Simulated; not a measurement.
# Ba3V2O8, PBE +U: a self-consistent calculation at fixed positions

Program: an electronic-structure code (development build), plane waves with its own PAW datasets. The cell matches entry 9008192 of the Crystallography Open Database, at 0.972 times its volume per atom.

## Input

Lengths are in Å, energies in eV and positions fractional. Keys for the starting density, mixing and convergence are left out.

```yaml
crystal:
  lattice:
    - [7.76339482, 0.0, 0.0]
    - [5.66483142, 5.30848001, 0.0]
    - [5.66483142, 2.23943777, 4.8129878]
  atoms:
    - { symbol: Ba, position: [0.0, 0.0, 0.0] }
    - { symbol: Ba, position: [0.20525, 0.20525, 0.20525] }
    - { symbol: Ba, position: [0.79475, 0.79475, 0.79475] }
    - { symbol: V, position: [0.40758, 0.40758, 0.40758], spin: 2.0 }
    - { symbol: V, position: [0.59242, 0.59242, 0.59242], spin: 2.0 }
    - { symbol: O, position: [0.3278, 0.3278, 0.3278] }
    - { symbol: O, position: [0.6722, 0.6722, 0.6722] }
    - { symbol: O, position: [0.2735, 0.2735, 0.7566] }
    - { symbol: O, position: [0.7566, 0.2735, 0.2735] }
    - { symbol: O, position: [0.2735, 0.7566, 0.2735] }
    - { symbol: O, position: [0.7265, 0.7265, 0.2434] }
    - { symbol: O, position: [0.7265, 0.2434, 0.7265] }
    - { symbol: O, position: [0.2434, 0.7265, 0.7265] }
kpoints:
  mp_grid: { grid: [4, 4, 4], shift: [0.0, 0.0, 0.0] }
magnetization:
  spin_polarized: true
scf:
  occupations: { method: methfessel_paxton, width: 0.147 }
  lower_state_search: "off"
hamiltonian:
  pseudopotentials: { kind: paw }
  xc: pbe
  hubbard:
    projectors: all-electron-ortho-atomic
    sites: [{ species: V, l: d, u_eff: 6.61 }]
basis:
  ecutwfc: 420
```

## Result

- Free energy: -28215.8471 eV per cell, -2170.4498 eV per atom (its zero depends on the PAW datasets)
- Energy extrapolated to zero smearing: -28215.8471 eV per cell
- Valence electrons: 104
- k-points at the start of the run: 13
- Spin: collinear, with every site's spin moment under 0.01 μB

Electrons near each atom are the smooth valence density's integral over a sphere (radii in Å: Ba 1.40, V 1.40, O 0.95). The spheres may overlap, only waves up to 11 Å⁻¹ are summed, and the values aren't ionic charges.

| Atom | Electrons |
|---|---|
| Ba 1 | 7.38 |
| Ba 2 | 7.40 |
| Ba 3 | 7.40 |
| V 4 | 15.17 |
| V 5 | 15.17 |
| O 6 | 5.74 |
| O 7 | 5.74 |
| O 8 | 5.76 |
| O 9 | 5.76 |
| O 10 | 5.76 |
| O 11 | 5.76 |
| O 12 | 5.76 |
| O 13 | 5.76 |

Long-wave Fourier components of the smooth valence density, as its integral over the cell times exp(-iG·r), in electrons:

| h k l | d, Å | Re | Im |
|---|---|---|---|
| 1 1 1 | 7.029 | 0.09 | 0.00 |
| 0 0 1 | 4.813 | -15.6 | 0.00 |
| 0 1 0 | 4.813 | -15.6 | 0.00 |
| 1 0 0 | 4.813 | -15.6 | 0.00 |
| 1 0 1 | 4.476 | 8.85 | 0.00 |
| 0 1 1 | 4.476 | 8.85 | 0.00 |
| 1 1 0 | 4.476 | 8.85 | 0.00 |
| 1 1 2 | 3.606 | -16.0 | 0.00 |
| 2 1 1 | 3.606 | -16.0 | 0.00 |
| 1 2 1 | 3.606 | -16.0 | 0.00 |
| 2 2 2 | 3.515 | -24.9 | 0.00 |
| 2 1 2 | 3.208 | 18.0 | 0.00 |
| 1 2 2 | 3.208 | 18.0 | 0.00 |
| 2 2 1 | 3.208 | 18.0 | 0.00 |

This state isn't known to be the ground state.
